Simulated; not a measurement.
# Ru2B4, PBE0: a self-consistent calculation at fixed positions

Program: an electronic-structure code (development build), plane waves with its own PAW datasets. The cell is a known structure type with other elements put in, then strained and with its atoms displaced. It was generated, and needn't be a real material.

## Input

Lengths are in Å, energies in eV and positions fractional. Keys for the starting density, mixing and convergence are left out.

```yaml
crystal:
  lattice:
    - [0.02012, 3.79275, -0.077086]
    - [0.099883, -1.967501, 3.36719]
    - [3.299078, 1.913868, 0.065052]
  atoms:
    - { symbol: Ru, position: [0.99888, 0.993209, 0.998524] }
    - { symbol: Ru, position: [0.247211, 0.501701, 0.496969] }
    - { symbol: B, position: [0.67521, 0.998225, 0.657508] }
    - { symbol: B, position: [0.32719, 0.005416, 0.346016] }
    - { symbol: B, position: [0.566856, 0.491767, 0.845538] }
    - { symbol: B, position: [0.922635, 0.509567, 0.161351] }
kpoints:
  mp_grid: { grid: [4, 3, 3], shift: [0, 0, 0] }
magnetization:
  spin_polarized: false
scf:
  occupations: { method: fermi_dirac, width: 0.0198 }
hamiltonian:
  pseudopotentials: { kind: paw }
  xc: pbe0
basis:
  ecutwfc: 420
```

## Result

The hybrid ran on the mesh above. Its free energy and density were then corrected to a 6×5×6 mesh, by adding the change that a PBE run showed between the two meshes.

- Free energy: -12380.8436 eV per cell, -2063.4739 eV per atom (its zero depends on the PAW datasets)
- Valence electrons: 44
- k-points at the start of the run: 19
- Spin: not polarised

Electrons near each atom are the smooth valence density's integral over a sphere (radii in Å: Ru 1.40, B 1.15). The spheres may overlap, only waves up to 11 Å⁻¹ are summed, and the values aren't ionic charges.

| Atom | Electrons |
|---|---|
| Ru 1 | 17.15 |
| Ru 2 | 17.14 |
| B 3 | 3.76 |
| B 4 | 3.66 |
| B 5 | 3.78 |
| B 6 | 3.66 |

Long-wave Fourier components of the smooth valence density, as its integral over the cell times exp(-iG·r), in electrons:

| h k l | d, Å | Re | Im |
|---|---|---|---|
| 0 1 0 | 3.321 | 0.00 | 0.54 |
| 0 0 1 | 3.284 | -0.03 | -0.11 |
| 1 -1 0 | 3.013 | 8.31 | 8.04 |
| 1 -1 1 | 2.961 | 8.69 | -8.60 |
| 1 0 1 | 2.951 | 7.94 | 8.36 |
| 1 0 0 | 2.853 | 8.21 | -8.08 |
| 0 1 1 | 2.415 | 13.4 | 0.53 |
| 0 1 -1 | 2.263 | 12.2 | 0.01 |
| 2 -1 1 | 1.895 | 0.01 | -0.55 |
| 1 -2 0 | 1.894 | 5.04 | -5.19 |
| 1 -1 -1 | 1.851 | 5.90 | -6.03 |
| 1 0 2 | 1.849 | 6.04 | -5.67 |
| 1 -2 1 | 1.842 | 4.30 | 4.33 |
| 1 1 1 | 1.835 | 4.70 | -4.20 |

This state isn't known to be the ground state.
